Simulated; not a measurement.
# Na2H6SnNi6, a composed functional: a self-consistent calculation at fixed positions

Program: an electronic-structure code (development build), plane waves with its own PAW datasets. The cell is a known structure type with other elements put in, then strained and with its atoms displaced. It was generated, and needn't be a real material.

## Input

Lengths are in Å, energies in eV and positions fractional. Keys for the starting density, mixing and convergence are left out.

```yaml
crystal:
  lattice:
    - [3.159706, 1.823338, 5.117949]
    - [-2.894382, 1.803469, 4.95827]
    - [0.115455, -3.511457, 4.996222]
  atoms:
    - { symbol: Na, position: [0.325061, 0.335657, 0.330179] }
    - { symbol: Na, position: [0.666135, 0.662491, 0.663366] }
    - { symbol: H, position: [0.415292, 0.171401, 0.868282] }
    - { symbol: H, position: [0.86548, 0.408295, 0.178363] }
    - { symbol: H, position: [0.170859, 0.870711, 0.397576] }
    - { symbol: H, position: [0.594174, 0.825976, 0.13335] }
    - { symbol: H, position: [0.125459, 0.603428, 0.834478] }
    - { symbol: H, position: [0.818047, 0.153663, 0.594385] }
    - { symbol: Sn, position: [0.989541, 0.990742, 0.007044] }
    - { symbol: Ni, position: [0.36943, 0.080374, 0.797125] }
    - { symbol: Ni, position: [0.795326, 0.375307, 0.074058] }
    - { symbol: Ni, position: [0.086096, 0.785816, 0.362649] }
    - { symbol: Ni, position: [0.638147, 0.920472, 0.202275] }
    - { symbol: Ni, position: [0.210349, 0.631539, 0.92829] }
    - { symbol: Ni, position: [0.913018, 0.216825, 0.632754] }
kpoints:
  mp_grid: { grid: [4, 4, 4], shift: [0.5, 0.5, 0.0] }
magnetization:
  spin_polarized: false
scf:
  occupations: { method: fermi_dirac }
  lower_state_search: "off"
hamiltonian:
  pseudopotentials: { kind: paw }
  xc: { exchange: slater, correlation: vwn5 }
basis:
  ecutwfc: 420
```

## Result

- Free energy: -43517.5879 eV per cell, -2901.1725 eV per atom (its zero depends on the PAW datasets)
- Energy extrapolated to zero smearing: -43517.5185 eV per cell
- Valence electrons: 146
- k-points at the start of the run: 32
- Spin: not polarised

Electrons near each atom are the smooth valence density's integral over a sphere (radii in Å: Na 1.40, H 0.66, Sn 1.40, Ni 1.38). The spheres may overlap, only waves up to 11 Å⁻¹ are summed, and the values aren't ionic charges.

| Atom | Electrons |
|---|---|
| Na 1 | 8.76 |
| Na 2 | 8.79 |
| H 3 | 1.39 |
| H 4 | 1.30 |
| H 5 | 1.39 |
| H 6 | 1.39 |
| H 7 | 1.30 |
| H 8 | 1.57 |
| Sn 9 | 14.04 |
| Ni 10 | 18.11 |
| Ni 11 | 18.25 |
| Ni 12 | 18.30 |
| Ni 13 | 18.41 |
| Ni 14 | 18.48 |
| Ni 15 | 18.29 |

Long-wave Fourier components of the smooth valence density, as its integral over the cell times exp(-iG·r), in electrons:

| h k l | d, Å | Re | Im |
|---|---|---|---|
| 1 0 0 | 5.060 | 19.0 | 1.08 |
| 1 1 1 | 5.019 | 28.7 | 1.76 |
| 0 0 1 | 4.996 | 21.1 | -1.24 |
| 0 1 0 | 4.897 | 16.4 | 0.93 |
| 1 0 1 | 4.381 | 9.77 | -1.65 |
| 1 1 0 | 4.379 | 11.0 | 1.06 |
| 0 1 1 | 4.216 | 14.7 | 1.02 |
| 2 1 1 | 3.142 | -5.36 | -0.19 |
| 1 0 -1 | 3.069 | -15.0 | 1.76 |
| 0 1 -1 | 3.053 | -17.9 | 1.51 |
| 1 1 2 | 3.052 | -4.98 | -0.66 |
| 1 -1 0 | 3.024 | -19.2 | 0.15 |
| 1 2 1 | 3.006 | -5.52 | 2.52 |
| 2 1 0 | 2.666 | 81.0 | 0.14 |

This state isn't known to be the ground state.
